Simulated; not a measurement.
# Ga2Ge4Gd4, PBE: a self-consistent calculation at fixed positions

Program: an electronic-structure code (development build), plane waves with its own PAW datasets. The cell is a known structure type with other elements put in, then strained and with its atoms displaced. It was generated, and needn't be a real material.

## Input

Lengths are in Å, energies in eV and positions fractional. Keys for the starting density, mixing and convergence are left out.

```yaml
crystal:
  lattice:
    - [-0.044195, 5.812443, 0.005778]
    - [5.160299, -2.94559, -0.00747]
    - [2.011204, -0.022995, -7.603611]
  atoms:
    - { symbol: Ga, position: [0.145254, 0.960869, 0.265943] }
    - { symbol: Ga, position: [0.920238, 0.01684, 0.760997] }
    - { symbol: Ge, position: [0.227295, 0.208406, 0.506541] }
    - { symbol: Ge, position: [0.920444, 0.710581, 0.997205] }
    - { symbol: Ge, position: [0.760772, 0.740742, 0.525083] }
    - { symbol: Ge, position: [0.024303, 0.256456, 0.99307] }
    - { symbol: Gd, position: [0.498786, 0.693216, 0.14741] }
    - { symbol: Gd, position: [0.739424, 0.263671, 0.326617] }
    - { symbol: Gd, position: [0.479082, 0.22679, 0.869385] }
    - { symbol: Gd, position: [0.217156, 0.665849, 0.641988] }
kpoints:
  mp_grid: { grid: [4, 4, 3], shift: [0.0, 0.0, 0.0] }
magnetization:
  spin_polarized: false
scf:
  occupations: { method: fermi_dirac }
  lower_state_search: "off"
hamiltonian:
  pseudopotentials: { kind: paw }
  xc: pbe
basis:
  ecutwfc: 420
```

## Result

- Free energy: -62052.0434 eV per cell, -6205.2043 eV per atom (its zero depends on the PAW datasets)
- Energy extrapolated to zero smearing: -62050.3623 eV per cell
- Valence electrons: 154
- k-points at the start of the run: 26
- Spin: not polarised

Electrons near each atom are the smooth valence density's integral over a sphere (radii in Å: Ga 1.40, Ge 1.40, Gd 1.40). The spheres may overlap, only waves up to 11 Å⁻¹ are summed, and the values aren't ionic charges.

| Atom | Electrons |
|---|---|
| Ga 1 | 12.07 |
| Ga 2 | 12.42 |
| Ge 3 | 13.12 |
| Ge 4 | 13.16 |
| Ge 5 | 13.04 |
| Ge 6 | 13.06 |
| Gd 7 | 15.91 |
| Gd 8 | 15.86 |
| Gd 9 | 15.89 |
| Gd 10 | 15.88 |

Long-wave Fourier components of the smooth valence density, as its integral over the cell times exp(-iG·r), in electrons:

| h k l | d, Å | Re | Im |
|---|---|---|---|
| 0 0 1 | 7.602 | 2.91 | 0.56 |
| 1 -1 0 | 5.048 | 18.8 | -5.03 |
| 1 0 0 | 4.985 | 15.0 | -1.16 |
| 0 1 0 | 4.966 | 9.52 | -1.09 |
| 0 1 1 | 4.753 | -1.03 | -2.49 |
| 1 -1 -1 | 4.487 | -0.45 | -3.84 |
| 1 0 1 | 4.435 | 9.14 | 13.7 |
| 1 -1 1 | 3.970 | -2.90 | 5.95 |
| 1 0 -1 | 3.945 | -7.04 | -1.76 |
| 0 0 2 | 3.801 | 8.96 | -1.06 |
| 0 1 -1 | 3.741 | -4.10 | -4.32 |
| 0 1 2 | 3.480 | 27.4 | 14.3 |
| 1 -1 -2 | 3.250 | -6.66 | 3.54 |
| 1 0 2 | 3.227 | -4.37 | 1.85 |

This state isn't known to be the ground state.
